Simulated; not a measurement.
# Ca2V2O2, r2SCAN +U: a self-consistent calculation at fixed positions

Program: an electronic-structure code (development build), plane waves with its own PAW datasets. The cell is a known structure type with other elements put in, at an estimated volume. It was generated, and needn't be a real material.

## Input

Lengths are in Å, energies in eV and positions fractional. Keys for the starting density, mixing and convergence are left out.

```yaml
crystal:
  lattice:
    - [3.61634006, 0.0, 0.0]
    - [0.0, 3.61634006, 0.0]
    - [0.0, 0.0, 7.07897246]
  atoms:
    - { symbol: Ca, position: [0.0, 0.0, 0.25] }
    - { symbol: Ca, position: [0.0, 0.0, 0.75] }
    - { symbol: V, position: [0.5, 0.5, 0.0], spin: 2.0 }
    - { symbol: V, position: [0.5, 0.5, 0.5], spin: -2.0 }
    - { symbol: O, position: [0.0, 0.5, 0.0] }
    - { symbol: O, position: [0.5, 0.0, 0.5] }
kpoints:
  mp_grid: { grid: [5, 5, 3], shift: [0.5, 0.5, 0.0] }
magnetization:
  spin_polarized: true
scf:
  occupations: { method: gaussian, width: 0.0236 }
hamiltonian:
  pseudopotentials: { kind: paw }
  xc: r2scan
  hubbard:
    projectors: all-electron-ortho-atomic
    sites: [{ species: V, l: d, u_eff: 6.42 }]
basis:
  ecutwfc: 500
```

## Result

- Free energy: -10610.9934 eV per cell, -1768.4989 eV per atom (its zero depends on the PAW datasets)
- Energy extrapolated to zero smearing: -10610.9929 eV per cell
- Valence electrons: 58
- k-points at the start of the run: 18
- Spin: collinear
- Total spin moment of the cell: about 0.0 μB

Electrons near each atom are the smooth valence density's integral over a sphere (radii in Å: Ca 1.40, V 1.40, O 0.95). The spheres may overlap, only waves up to 11 Å⁻¹ are summed, and the values aren't ionic charges. The spin moments are the program's own, from other spheres that don't overlap.

| Atom | Electrons | Spin moment, μB |
|---|---|---|
| Ca 1 | 8.57 | 0.00 |
| Ca 2 | 8.57 | 0.00 |
| V 3 | 13.00 | 1.87 |
| V 4 | 13.00 | -1.87 |
| O 5 | 5.92 | -0.04 |
| O 6 | 5.92 | 0.04 |

Long-wave Fourier components of the smooth valence density, as its integral over the cell times exp(-iG·r), in electrons:

| h k l | d, Å | Re | Im |
|---|---|---|---|
| 0 1 0 | 3.616 | -6.08 | 0.00 |
| 1 0 0 | 3.616 | -6.08 | 0.00 |
| 0 0 2 | 3.539 | 15.6 | 0.00 |
| 0 1 1 | 3.220 | -9.29 | 0.00 |
| 0 1 -1 | 3.220 | -9.29 | 0.00 |
| 1 0 1 | 3.220 | 9.29 | 0.00 |
| 1 0 -1 | 3.220 | 9.29 | 0.00 |
| 1 1 0 | 2.557 | 16.5 | 0.00 |
| 1 -1 0 | 2.557 | 16.5 | 0.00 |
| 0 1 2 | 2.530 | -24.2 | 0.00 |
| 0 1 -2 | 2.530 | -24.2 | 0.00 |
| 1 0 2 | 2.530 | -24.2 | 0.00 |
| 1 0 -2 | 2.530 | -24.2 | 0.00 |
| 1 1 2 | 2.073 | -2.08 | 0.00 |

This state isn't known to be the ground state.
